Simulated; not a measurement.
# In4Li4O8, PBE: a self-consistent calculation at fixed positions

Program: an electronic-structure code (development build), plane waves with its own PAW datasets. The cell is a slab in vacuum. It was generated, and needn't be a real material.

## Input

Lengths are in Å, energies in eV and positions fractional. Keys for the starting density, mixing and convergence are left out.

```yaml
crystal:
  lattice:
    - [4.352746, 0.0, 0.0]
    - [-2.175077, 5.140477, 0.0]
    - [0.0, 0.0, 24.20547358]
  atoms:
    - { symbol: In, position: [0.164692, 0.292833, 0.47880585] }
    - { symbol: In, position: [0.349467, 0.662875, 0.64327752] }
    - { symbol: In, position: [0.851911, 0.719323, 0.44533356] }
    - { symbol: In, position: [0.990994, 0.092371, 0.6150709] }
    - { symbol: Li, position: [0.566515, 0.153553, 0.39502963] }
    - { symbol: Li, position: [0.689665, 0.468892, 0.56262576] }
    - { symbol: Li, position: [0.261986, 0.49079, 0.36872612] }
    - { symbol: Li, position: [0.469238, 0.899083, 0.51985375] }
    - { symbol: O, position: [0.808652, 0.569858, 0.35672248] }
    - { symbol: O, position: [0.91484, 0.89729, 0.52024602] }
    - { symbol: O, position: [0.671785, 0.335872, 0.49020053] }
    - { symbol: O, position: [0.852366, 0.658646, 0.63978563] }
    - { symbol: O, position: [0.051688, 0.132491, 0.40072354] }
    - { symbol: O, position: [0.238939, 0.475741, 0.55686932] }
    - { symbol: O, position: [0.326134, 0.697353, 0.43637387] }
    - { symbol: O, position: [0.560284, 0.107991, 0.60514681] }
kpoints:
  mp_grid: { grid: [5, 4, 1], shift: [0.5, 0.0, 0.0] }
magnetization:
  spin_polarized: false
scf:
  occupations: { method: fermi_dirac }
hamiltonian:
  pseudopotentials: { kind: paw }
  xc: pbe
basis:
  ecutwfc: 420
```

## Result

- Free energy: -27749.8124 eV per cell, -1734.3633 eV per atom (its zero depends on the PAW datasets)
- Energy extrapolated to zero smearing: -27749.6791 eV per cell
- Valence electrons: 112
- k-points at the start of the run: 11
- Spin: not polarised

Electrons near each atom are the smooth valence density's integral over a sphere (radii in Å: In 1.40, Li 1.40, O 0.95). The spheres may overlap, only waves up to 11 Å⁻¹ are summed, and the values aren't ionic charges.

| Atom | Electrons |
|---|---|
| In 1 | 11.73 |
| In 2 | 11.41 |
| In 3 | 11.65 |
| In 4 | 11.53 |
| Li 5 | 2.68 |
| Li 6 | 3.56 |
| Li 7 | 3.15 |
| Li 8 | 3.06 |
| O 9 | 5.40 |
| O 10 | 5.66 |
| O 11 | 5.67 |
| O 12 | 5.56 |
| O 13 | 5.60 |
| O 14 | 5.61 |
| O 15 | 5.64 |
| O 16 | 5.62 |

Long-wave Fourier components of the smooth valence density, as its integral over the cell times exp(-iG·r), in electrons:

| h k l | d, Å | Re | Im |
|---|---|---|---|
| 0 0 1 | 24.206 | -92.7 | 10.2 |
| 0 0 2 | 12.103 | 46.8 | -10.9 |
| 0 0 3 | 8.069 | -1.68 | 0.39 |
| 0 0 4 | 6.051 | -20.1 | 14.4 |
| 0 1 0 | 5.141 | -8.72 | 4.63 |
| 0 1 1 | 5.028 | 3.46 | 3.09 |
| 0 1 -1 | 5.028 | 8.82 | -5.47 |
| 0 0 5 | 4.841 | 14.8 | -23.8 |
| 0 1 2 | 4.731 | -0.03 | -12.5 |
| 0 1 -2 | 4.731 | -2.14 | 0.79 |
| 0 1 3 | 4.335 | 3.81 | 15.8 |
| 0 1 -3 | 4.335 | -6.04 | 3.80 |
| 0 0 6 | 4.034 | 3.85 | 22.4 |
| 1 0 0 | 4.009 | 14.1 | -0.29 |

This state isn't known to be the ground state.
